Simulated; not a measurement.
# OsMgSr2O6, r2SCAN: a self-consistent calculation at fixed positions

Program: an electronic-structure code (development build), plane waves with its own PAW datasets. The cell is a known structure type with other elements put in, at an estimated volume. It was generated, and needn't be a real material.

## Input

Lengths are in Å, energies in eV and positions fractional. Keys for the starting density, mixing and convergence are left out.

```yaml
crystal:
  lattice:
    - [0.0, 4.05369256, 4.05369256]
    - [4.05369256, 0.0, 4.05369256]
    - [4.05369256, 4.05369256, 0.0]
  atoms:
    - { symbol: Os, position: [0.0, 0.0, 0.0], spin: -1.0 }
    - { symbol: Mg, position: [0.5, 0.5, 0.5] }
    - { symbol: Sr, position: [0.25, 0.25, 0.25] }
    - { symbol: Sr, position: [0.75, 0.75, 0.75] }
    - { symbol: O, position: [0.759023097, 0.240976903, 0.240976903] }
    - { symbol: O, position: [0.240976903, 0.759023097, 0.759023097] }
    - { symbol: O, position: [0.240976903, 0.759023097, 0.240976903] }
    - { symbol: O, position: [0.759023097, 0.240976903, 0.759023097] }
    - { symbol: O, position: [0.240976903, 0.240976903, 0.759023097] }
    - { symbol: O, position: [0.759023097, 0.759023097, 0.240976903] }
kpoints:
  mp_grid: { grid: [4, 4, 4], shift: [0.0, 0.0, 0.0] }
magnetization:
  spin_polarized: true
scf:
  occupations: { method: fermi_dirac }
  lower_state_search: "off"
hamiltonian:
  pseudopotentials: { kind: paw }
  xc: r2scan
basis:
  ecutwfc: 500
```

## Result

- Free energy: -23854.5204 eV per cell, -2385.4520 eV per atom (its zero depends on the PAW datasets)
- Valence electrons: 82
- Spin: collinear
- Total spin moment of the cell: about -2.0 μB

Electrons near each atom are the smooth valence density's integral over a sphere (radii in Å: Os 1.40, Mg 1.40, Sr 1.40, O 0.95). The spheres may overlap, only waves up to 11 Å⁻¹ are summed, and the values aren't ionic charges. The spin moments are the program's own, from other spheres that don't overlap.

| Atom | Electrons | Spin moment, μB |
|---|---|---|
| Os 1 | 15.49 | -0.95 |
| Mg 2 | 9.50 | 0.00 |
| Sr 3 | 7.97 | -0.01 |
| Sr 4 | 7.97 | -0.01 |
| O 5 | 5.72 | -0.07 |
| O 6 | 5.72 | -0.07 |
| O 7 | 5.72 | -0.07 |
| O 8 | 5.72 | -0.07 |
| O 9 | 5.72 | -0.07 |
| O 10 | 5.72 | -0.07 |

Long-wave Fourier components of the smooth valence density, as its integral over the cell times exp(-iG·r), in electrons:

| h k l | d, Å | Re | Im |
|---|---|---|---|
| 0 0 1 | 4.681 | 5.60 | 0.00 |
| 0 1 0 | 4.681 | 5.60 | 0.00 |
| 1 0 0 | 4.681 | 5.60 | 0.00 |
| 1 1 1 | 4.681 | 5.60 | 0.00 |
| 0 1 1 | 4.054 | 17.3 | 0.00 |
| 1 0 1 | 4.054 | 17.3 | 0.00 |
| 1 1 0 | 4.054 | 17.3 | 0.00 |
| 0 1 -1 | 2.866 | 15.4 | 0.00 |
| 1 0 -1 | 2.866 | 15.4 | 0.00 |
| 1 1 2 | 2.866 | 15.4 | 0.00 |
| 1 2 1 | 2.866 | 15.4 | 0.00 |
| 1 -1 0 | 2.866 | 15.4 | 0.00 |
| 2 1 1 | 2.866 | 15.4 | 0.00 |
| 0 1 2 | 2.445 | 0.08 | 0.00 |

This state isn't known to be the ground state.
